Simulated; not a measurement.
# Se4CrNb2, PBE: a self-consistent calculation at fixed positions

Program: an electronic-structure code (development build), plane waves with its own PAW datasets. The cell is strained, with displaced atoms. It was generated, and needn't be a real material.

## Input

Lengths are in Å, energies in eV and positions fractional. Keys for the starting density, mixing and convergence are left out.

```yaml
crystal:
  lattice:
    - [0.066071, 3.432659, -0.08801]
    - [3.973612, -1.779821, 5.855802]
    - [2.878921, 0.196639, -5.676795]
  atoms:
    - { symbol: Se, position: [0.619919, 0.235881, 0.972498] }
    - { symbol: Se, position: [0.450511, 0.749265, 0.032382] }
    - { symbol: Cr, position: [0.975482, 0.954857, 0.951662] }
    - { symbol: Se, position: [0.871509, 0.808762, 0.570058] }
    - { symbol: Se, position: [0.049396, 0.18659, 0.422135] }
    - { symbol: Nb, position: [0.290751, 0.532282, 0.316722] }
    - { symbol: Nb, position: [0.729404, 0.441334, 0.645636] }
kpoints:
  mp_grid: { grid: [5, 3, 3], shift: [0.0, 0.0, 0.5] }
magnetization:
  spin_polarized: false
scf:
  occupations: { method: fermi_dirac }
  lower_state_search: "off"
hamiltonian:
  pseudopotentials: { kind: paw }
  xc: pbe
basis:
  ecutwfc: 420
```

## Result

- Free energy: -34360.6793 eV per cell, -4908.6685 eV per atom (its zero depends on the PAW datasets)
- Energy extrapolated to zero smearing: -34360.5778 eV per cell
- Valence electrons: 104
- k-points at the start of the run: 23
- Spin: not polarised

Electrons near each atom are the smooth valence density's integral over a sphere (radii in Å: Se 1.40, Cr 1.40, Nb 1.40). The spheres may overlap, only waves up to 11 Å⁻¹ are summed, and the values aren't ionic charges.

| Atom | Electrons |
|---|---|
| Se 1 | 15.09 |
| Se 2 | 15.19 |
| Cr 3 | 13.82 |
| Se 4 | 15.43 |
| Se 5 | 15.40 |
| Nb 6 | 11.35 |
| Nb 7 | 11.49 |

Long-wave Fourier components of the smooth valence density, as its integral over the cell times exp(-iG·r), in electrons:

| h k l | d, Å | Re | Im |
|---|---|---|---|
| 0 1 0 | 6.202 | 3.17 | 1.98 |
| 0 1 -1 | 5.726 | 15.9 | -0.70 |
| 0 0 1 | 5.585 | 3.42 | 1.38 |
| 0 2 -1 | 3.515 | 9.57 | 0.30 |
| 0 1 1 | 3.417 | 7.39 | 7.41 |
| 1 0 0 | 3.314 | 6.50 | 10.9 |
| 1 -1 0 | 3.293 | 14.5 | 6.55 |
| 0 1 -2 | 3.176 | 0.01 | -4.87 |
| 0 2 0 | 3.101 | -18.4 | 4.63 |
| 1 -1 1 | 3.099 | 4.18 | 1.08 |
| 1 0 -1 | 2.940 | -5.35 | -2.79 |
| 0 2 -2 | 2.863 | -42.9 | -1.63 |
| 0 0 2 | 2.792 | 33.3 | 3.77 |
| 1 -2 1 | 2.777 | 27.6 | -2.40 |

This state isn't known to be the ground state.
